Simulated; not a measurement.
# Sr2Ga2H2Si2CaMg2Sb2, r2SCAN: a self-consistent calculation at fixed positions

Program: an electronic-structure code (development build), plane waves with its own PAW datasets. The cell is a stack of two films. It was generated, and needn't be a real material.

## Input

Lengths are in Å, energies in eV and positions fractional. Keys for the starting density, mixing and convergence are left out.

```yaml
crystal:
  lattice:
    - [4.909321, -0.012122, 0.010753]
    - [-0.018609, 7.409953, -0.049083]
    - [0.019472, -0.057894, 8.778278]
  atoms:
    - { symbol: Sr, position: [0.834964, 0.831188, 0.116407] }
    - { symbol: Sr, position: [0.939255, 0.344589, 0.378163] }
    - { symbol: Ga, position: [0.460392, 0.512941, 0.113981] }
    - { symbol: Ga, position: [0.48802, 0.062143, 0.347442] }
    - { symbol: H, position: [0.789601, 0.504207, 0.12293] }
    - { symbol: H, position: [0.816568, 0.033647, 0.383892] }
    - { symbol: Si, position: [0.361399, 0.17016, 0.106133] }
    - { symbol: Si, position: [0.343875, 0.67413, 0.346341] }
    - { symbol: Ca, position: [0.058041, 0.158935, 0.723263] }
    - { symbol: Mg, position: [0.570878, 0.802301, 0.875596] }
    - { symbol: Mg, position: [0.541125, 0.538645, 0.572136] }
    - { symbol: Sb, position: [0.54907, 0.444067, 0.867002] }
    - { symbol: Sb, position: [0.59369, 0.919251, 0.58309] }
kpoints:
  mp_grid: { grid: [4, 3, 2], shift: [0.0, 0.0, 0.0] }
magnetization:
  spin_polarized: false
scf:
  occupations: { method: fermi_dirac }
  lower_state_search: "off"
hamiltonian:
  pseudopotentials: { kind: paw }
  xc: r2scan
basis:
  ecutwfc: 500
```

## Result

- Free energy: -34669.5319 eV per cell, -2666.8871 eV per atom (its zero depends on the PAW datasets)
- Energy extrapolated to zero smearing: -34669.4561 eV per cell
- Valence electrons: 116
- k-points at the start of the run: 14
- Spin: not polarised

Electrons near each atom are the smooth valence density's integral over a sphere (radii in Å: Sr 1.40, Ga 1.40, H 0.66, Si 1.40, Ca 1.40, Mg 1.40, Sb 1.40). The spheres may overlap, only waves up to 11 Å⁻¹ are summed, and the values aren't ionic charges.

| Atom | Electrons |
|---|---|
| Sr 1 | 8.11 |
| Sr 2 | 8.07 |
| Ga 3 | 12.58 |
| Ga 4 | 12.38 |
| H 5 | 0.70 |
| H 6 | 0.68 |
| Si 7 | 3.10 |
| Si 8 | 3.19 |
| Ca 9 | 8.32 |
| Mg 10 | 9.07 |
| Mg 11 | 9.08 |
| Sb 12 | 13.38 |
| Sb 13 | 13.28 |

Long-wave Fourier components of the smooth valence density, as its integral over the cell times exp(-iG·r), in electrons:

| h k l | d, Å | Re | Im |
|---|---|---|---|
| 0 0 1 | 8.778 | -2.87 | 0.38 |
| 0 1 0 | 7.409 | -3.59 | 2.18 |
| 0 1 -1 | 5.699 | -14.7 | 7.32 |
| 0 1 1 | 5.625 | -19.6 | 4.92 |
| 1 0 0 | 4.909 | -44.5 | 16.2 |
| 0 0 2 | 4.389 | 1.25 | 0.26 |
| 1 0 1 | 4.293 | -7.43 | -5.60 |
| 1 0 -1 | 4.277 | 2.72 | 2.80 |
| 1 -1 0 | 4.102 | 19.5 | 16.8 |
| 1 1 0 | 4.083 | -0.86 | -10.5 |
| 0 1 -2 | 3.798 | -18.0 | 8.16 |
| 0 1 2 | 3.754 | 5.64 | 12.2 |
| 1 -1 1 | 3.732 | 15.0 | 5.81 |
| 1 1 -1 | 3.707 | 0.67 | -0.25 |

This state isn't known to be the ground state.
